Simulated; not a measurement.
# S2KCr, a composed functional: a self-consistent calculation at fixed positions

Program: an electronic-structure code (development build), plane waves with its own PAW datasets. The cell matches entry 1538538 of the Crystallography Open Database, at 1.047 times its volume per atom.

## Input

Lengths are in Å, energies in eV and positions fractional. Keys for the starting density, mixing and convergence are left out.

```yaml
crystal:
  lattice:
    - [3.673725, 0.0, 0.0]
    - [-1.836862, 3.181539, 0.0]
    - [0.0, -2.121023, 7.161966]
  atoms:
    - { symbol: S, position: [0.276, 0.552, 0.828] }
    - { symbol: S, position: [0.724, 0.448, 0.172] }
    - { symbol: K, position: [0.5, 0.0, 0.5] }
    - { symbol: Cr, position: [0.0, 0.0, 0.0] }
kpoints:
  mp_grid: { grid: [6, 6, 3], shift: [0.0, 0.5, 0.0] }
magnetization:
  spin_polarized: false
scf:
  occupations: { method: gaussian, width: 0.0389 }
  lower_state_search: "off"
hamiltonian:
  pseudopotentials: { kind: paw }
  xc: { exchange: r2scan, correlation: pbe }
basis:
  ecutwfc: 500
```

## Result

- Free energy: -6739.3725 eV per cell, -1684.8431 eV per atom (its zero depends on the PAW datasets)
- Energy extrapolated to zero smearing: -6739.3693 eV per cell
- Valence electrons: 35
- k-points at the start of the run: 33
- Spin: not polarised

Electrons near each atom are the smooth valence density's integral over a sphere (radii in Å: S 1.32, K 1.40, Cr 1.40). The spheres may overlap, only waves up to 11 Å⁻¹ are summed, and the values aren't ionic charges.

| Atom | Electrons |
|---|---|
| S 1 | 5.42 |
| S 2 | 5.42 |
| K 3 | 7.87 |
| Cr 4 | 13.23 |

Long-wave Fourier components of the smooth valence density, as its integral over the cell times exp(-iG·r), in electrons:

| h k l | d, Å | Re | Im |
|---|---|---|---|
| 0 0 1 | 7.162 | 9.97 | 0.00 |
| 0 0 2 | 3.581 | 12.1 | 0.00 |
| 1 0 0 | 3.147 | 3.39 | 0.00 |
| 1 -1 0 | 3.147 | 3.39 | 0.00 |
| 0 1 -1 | 3.147 | 3.39 | 0.00 |
| 0 1 0 | 3.051 | 9.33 | 0.00 |
| 1 0 -1 | 3.051 | 9.34 | 0.00 |
| 1 -1 1 | 3.051 | 9.34 | 0.00 |
| 0 1 -2 | 2.737 | 16.9 | 0.00 |
| 1 0 1 | 2.737 | 16.9 | 0.00 |
| 1 -1 -1 | 2.737 | 16.9 | 0.00 |
| 0 1 1 | 2.557 | 1.27 | 0.00 |
| 1 0 -2 | 2.557 | 1.30 | 0.00 |
| 1 -1 2 | 2.557 | 1.30 | 0.00 |

This state isn't known to be the ground state.
